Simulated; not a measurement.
# Sc2Ge2Au2, r2SCAN with spin-orbit coupling: a self-consistent calculation at fixed positions

Program: an electronic-structure code (development build), plane waves with its own PAW datasets. The cell is strained, with displaced atoms. It was generated, and needn't be a real material.

## Input

Lengths are in Å, energies in eV and positions fractional. Keys for the starting density, mixing and convergence are left out.

```yaml
crystal:
  lattice:
    - [2.202092, 3.736926, 0.008639]
    - [-2.193037, 3.731698, -0.023526]
    - [0.05111, -0.013657, 6.917775]
  atoms:
    - { symbol: Sc, position: [0.981839, 0.005154, 0.005624] }
    - { symbol: Sc, position: [0.991152, 0.992847, 0.50233] }
    - { symbol: Ge, position: [0.333462, 0.327013, 0.290895] }
    - { symbol: Ge, position: [0.657574, 0.684488, 0.799726] }
    - { symbol: Au, position: [0.332999, 0.318705, 0.705272] }
    - { symbol: Au, position: [0.674792, 0.663881, 0.198695] }
kpoints:
  mp_grid: { grid: [5, 5, 3], shift: [0.0, 0.5, 0.0] }
magnetization:
  noncollinear: true
  spin_orbit: true
scf:
  occupations: { method: fermi_dirac, width: 0.012 }
hamiltonian:
  pseudopotentials: { kind: paw_fr }
  xc: r2scan
basis:
  ecutwfc: 500
```

## Result

- Free energy: -39162.0359 eV per cell, -6527.0060 eV per atom (its zero depends on the PAW datasets)
- Energy extrapolated to zero smearing: -39162.0357 eV per cell
- Valence electrons: 88
- k-points at the start of the run: 38
- Spin: spinor wavefunctions, with every site's spin moment under 0.01 μB

Electrons near each atom are the smooth valence density's integral over a sphere (radii in Å: Sc 1.40, Ge 1.40, Au 1.40). The spheres may overlap, only waves up to 11 Å⁻¹ are summed, and the values aren't ionic charges.

| Atom | Electrons |
|---|---|
| Sc 1 | 9.46 |
| Sc 2 | 9.41 |
| Ge 3 | 13.16 |
| Ge 4 | 13.18 |
| Au 5 | 18.06 |
| Au 6 | 18.10 |

Long-wave Fourier components of the smooth valence density, as the integral over the cell of the density times exp(-iG·r), in electrons:

| h k l | d, Å | Re | Im |
|---|---|---|---|
| 0 0 1 | 6.917 | 1.36 | -0.18 |
| 1 0 0 | 3.792 | -9.86 | 1.28 |
| 0 1 0 | 3.784 | -7.53 | -0.28 |
| 1 1 0 | 3.734 | -12.3 | 0.99 |
| 0 0 2 | 3.459 | -25.1 | -4.31 |
| 0 1 -1 | 3.340 | -4.44 | 9.74 |
| 1 0 1 | 3.340 | 4.19 | 10.9 |
| 1 0 -1 | 3.310 | -5.16 | 13.1 |
| 0 1 1 | 3.299 | 3.08 | 13.0 |
| 1 1 -1 | 3.292 | 3.21 | -10.3 |
| 1 1 1 | 3.280 | -4.00 | -12.1 |
| 0 1 -2 | 2.572 | 25.5 | 0.49 |
| 1 0 2 | 2.569 | 26.6 | 1.61 |
| 1 1 -2 | 2.542 | 27.6 | -0.15 |

This state isn't known to be the ground state.
